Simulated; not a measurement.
# Co5MgP4, PBE: a self-consistent calculation at fixed positions

Program: an electronic-structure code (development build), plane waves with its own PAW datasets. The cell is a crystal's, with a point defect. It was generated, and needn't be a real material.

## Input

Lengths are in Å, energies in eV and positions fractional. Keys for the starting density, mixing and convergence are left out.

```yaml
crystal:
  lattice:
    - [3.575402, 6.094643, 0.006534]
    - [-3.068402, 5.801927, -0.009318]
    - [0.008107, -0.000822, 3.371458]
  atoms:
    - { symbol: Co, position: [0.533196, 0.922805, 0.009777] }
    - { symbol: Co, position: [0.532194, 0.527373, 0.990703] }
    - { symbol: Co, position: [0.201724, 0.583449, 0.494431] }
    - { symbol: Co, position: [0.611869, 0.194994, 0.490482] }
    - { symbol: Co, position: [0.196852, 0.20123, 0.523734] }
    - { symbol: Mg, position: [0.993499, 0.006864, 0.003044] }
    - { symbol: P, position: [0.817386, 0.35411, 0.513682] }
    - { symbol: P, position: [0.371998, 0.819523, 0.511475] }
    - { symbol: P, position: [0.821832, 0.810858, 0.526706] }
    - { symbol: P, position: [0.330929, 0.32969, 0.021465] }
kpoints:
  mp_grid: { grid: [3, 3, 5], shift: [0.5, 0.5, 0.0] }
magnetization:
  spin_polarized: false
scf:
  occupations: { method: fermi_dirac }
  lower_state_search: "off"
hamiltonian:
  pseudopotentials: { kind: paw }
  xc: pbe
basis:
  ecutwfc: 420
```

## Result

- Free energy: -30581.8424 eV per cell, -3058.1842 eV per atom (its zero depends on the PAW datasets)
- Energy extrapolated to zero smearing: -30581.7426 eV per cell
- Valence electrons: 115
- k-points at the start of the run: 23
- Spin: not polarised

Electrons near each atom are the smooth valence density's integral over a sphere (radii in Å: Co 1.39, Mg 1.40, P 1.39). The spheres may overlap, only waves up to 11 Å⁻¹ are summed, and the values aren't ionic charges.

| Atom | Electrons |
|---|---|
| Co 1 | 17.09 |
| Co 2 | 17.06 |
| Co 3 | 17.17 |
| Co 4 | 17.28 |
| Co 5 | 17.18 |
| Mg 6 | 9.08 |
| P 7 | 4.76 |
| P 8 | 5.04 |
| P 9 | 4.71 |
| P 10 | 5.30 |

Long-wave Fourier components of the smooth valence density, as its integral over the cell times exp(-iG·r), in electrons:

| h k l | d, Å | Re | Im |
|---|---|---|---|
| 1 0 0 | 6.010 | -25.1 | -12.0 |
| 1 1 0 | 5.931 | 3.30 | 9.65 |
| 0 1 0 | 5.582 | 2.61 | -11.4 |
| 2 1 0 | 3.533 | 0.39 | 11.3 |
| 0 0 1 | 3.371 | -10.1 | 0.94 |
| 1 -1 0 | 3.313 | 2.51 | 11.5 |
| 1 2 0 | 3.273 | -19.7 | -5.18 |
| 2 0 0 | 3.005 | 8.66 | -31.0 |
| 2 2 0 | 2.966 | 6.52 | 17.9 |
| 1 0 1 | 2.945 | -15.4 | 18.8 |
| 1 0 -1 | 2.935 | -18.1 | 16.5 |
| 1 1 -1 | 2.932 | 5.58 | -20.7 |
| 1 1 1 | 2.930 | 10.7 | -21.7 |
| 0 1 -1 | 2.892 | 6.26 | 22.3 |

This state isn't known to be the ground state.
